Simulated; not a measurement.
# KCl3Co, PBE with spin-orbit coupling: a self-consistent calculation at fixed positions

Program: an electronic-structure code (development build), plane waves with its own PAW datasets. The cell is a known structure type with other elements put in, then strained and with its atoms displaced. It was generated, and needn't be a real material.

## Input

Lengths are in Å, energies in eV and positions fractional. Keys for the starting density, mixing and convergence are left out.

```yaml
crystal:
  lattice:
    - [4.657066, -0.114713, 0.078832]
    - [-0.114713, 4.625485, 0.035637]
    - [0.078832, 0.035637, 4.735233]
  atoms:
    - { symbol: K, position: [0.002572, 0.034819, 0.985482] }
    - { symbol: Cl, position: [0.012848, 0.482301, 0.539643] }
    - { symbol: Cl, position: [0.475987, 0.992255, 0.45601] }
    - { symbol: Cl, position: [0.514262, 0.494355, 0.055967] }
    - { symbol: Co, position: [0.532473, 0.5103, 0.511565], spin: 3, spin_axis: [0.99955, -0.02462, 0.01692] }
kpoints:
  mp_grid: { grid: [4, 4, 4], shift: [0.5, 0.0, 0.0] }
magnetization:
  noncollinear: true
  spin_orbit: true
scf:
  occupations: { method: fermi_dirac }
hamiltonian:
  pseudopotentials: { kind: paw_fr }
  xc: pbe
basis:
  ecutwfc: 420
```

## Result

- Free energy: -9907.4709 eV per cell, -1981.4942 eV per atom (its zero depends on the PAW datasets)
- Energy extrapolated to zero smearing: -9907.4033 eV per cell
- Valence electrons: 47
- k-points at the start of the run: 64
- Spin: spinor wavefunctions
- Total spin moment of the cell: about (1.9, -0.7, 0.4) μB

Electrons near each atom are the smooth valence density's integral over a sphere (radii in Å: K 1.40, Cl 1.28, Co 1.39). The spheres may overlap, only waves up to 11 Å⁻¹ are summed, and the values aren't ionic charges. The spin moments are the program's own, under a smooth weight round each atom that overlaps its neighbours', so an atom can show some of a neighbour's spin and they needn't add up to the total.

| Atom | Electrons | Spin moment (x, y, z), μB |
|---|---|---|
| K 1 | 7.84 | 0.00, 0.00, 0.00 |
| Cl 2 | 6.32 | 0.08, -0.03, 0.01 |
| Cl 3 | 6.31 | 0.07, -0.03, 0.01 |
| Cl 4 | 6.34 | 0.08, -0.03, 0.02 |
| Co 5 | 16.66 | 1.64, -0.62, 0.32 |

Long-wave Fourier components of the smooth valence density, as its integral over the cell times exp(-iG·r), in electrons:

| h k l | d, Å | Re | Im |
|---|---|---|---|
| 0 0 1 | 4.733 | -13.2 | -0.30 |
| 1 0 0 | 4.651 | -12.8 | 2.12 |
| 0 1 0 | 4.621 | -13.2 | -1.03 |
| 1 0 1 | 3.375 | 14.3 | 1.59 |
| 1 -1 0 | 3.363 | 14.4 | -0.85 |
| 0 1 1 | 3.334 | 14.7 | -3.08 |
| 0 1 -1 | 3.279 | 14.3 | -0.80 |
| 1 0 -1 | 3.262 | 14.4 | -4.50 |
| 1 1 0 | 3.199 | 13.8 | -5.79 |
| 1 -1 1 | 2.758 | 1.17 | 2.23 |
| 1 -1 -1 | 2.725 | 1.66 | 1.67 |
| 1 1 1 | 2.695 | 1.62 | 2.84 |
| 1 1 -1 | 2.609 | 0.91 | 2.31 |
| 0 0 2 | 2.366 | 20.3 | -2.26 |

This state isn't known to be the ground state.
